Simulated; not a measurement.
# C2, r2SCAN: a self-consistent calculation at fixed positions

Program: an electronic-structure code (development build), plane waves with its own PAW datasets. The system is an isolated atom, molecule or cluster in a periodic box.

## Input

Lengths are in Å, energies in eV and positions fractional. Keys for the starting density, mixing and convergence are left out.

```yaml
crystal:
  lattice:
    - [8.286201, 0.0, 0.0]
    - [0.0, 8.286201, 0.0]
    - [0.0, 0.0, 8.286201]
  atoms:
    - { symbol: C, position: [0.5, 0.5, 0.423438601], spin: 1.0 }
    - { symbol: C, position: [0.5, 0.5, 0.576561399], spin: 1.0 }
kpoints:
  mp_grid: { grid: [1, 1, 1], shift: [0.0, 0.0, 0.0] }
magnetization:
  spin_polarized: true
scf:
  occupations: { method: gaussian, width: 0.0246 }
hamiltonian:
  pseudopotentials: { kind: paw }
  xc: r2scan
basis:
  ecutwfc: 500
```

## Result

- Free energy: -494.3990 eV per cell, -247.1995 eV per atom (its zero depends on the PAW datasets)
- Energy extrapolated to zero smearing: -494.3990 eV per cell
- Valence electrons: 8
- k-points at the start of the run: 1 (the crystal's symmetry wasn't imposed)
- Spin: collinear
- Total spin moment of the cell: about 2.0 μB

Electrons near each atom are the smooth valence density's integral over a sphere (radii in Å: C 1.06). The spheres may overlap, only waves up to 11 Å⁻¹ are summed, and the values aren't ionic charges. The spin moments are the program's own, from other spheres that don't overlap.

| Atom | Electrons | Spin moment, μB |
|---|---|---|
| C 1 | 3.83 | 0.31 |
| C 2 | 3.83 | 0.31 |

Long-wave Fourier components of the smooth valence density, as its integral over the cell times exp(-iG·r), in electrons:

| h k l | d, Å | Re | Im |
|---|---|---|---|
| 0 0 1 | 8.286 | -6.49 | 0.00 |
| 0 1 0 | 8.286 | -7.38 | 0.00 |
| 1 0 0 | 8.286 | -7.35 | 0.00 |
| 0 1 1 | 5.859 | 6.00 | 0.00 |
| 0 1 -1 | 5.859 | 6.00 | 0.00 |
| 1 0 1 | 5.859 | 5.97 | 0.00 |
| 1 0 -1 | 5.859 | 5.97 | 0.00 |
| 1 1 0 | 5.859 | 6.70 | 0.00 |
| 1 -1 0 | 5.859 | 6.88 | 0.00 |
| 1 1 1 | 4.784 | -5.45 | 0.00 |
| 1 1 -1 | 4.784 | -5.45 | 0.00 |
| 1 -1 1 | 4.784 | -5.61 | 0.00 |
| 1 -1 -1 | 4.784 | -5.61 | 0.00 |
| 0 0 2 | 4.143 | 3.27 | 0.00 |

This state isn't known to be the ground state.
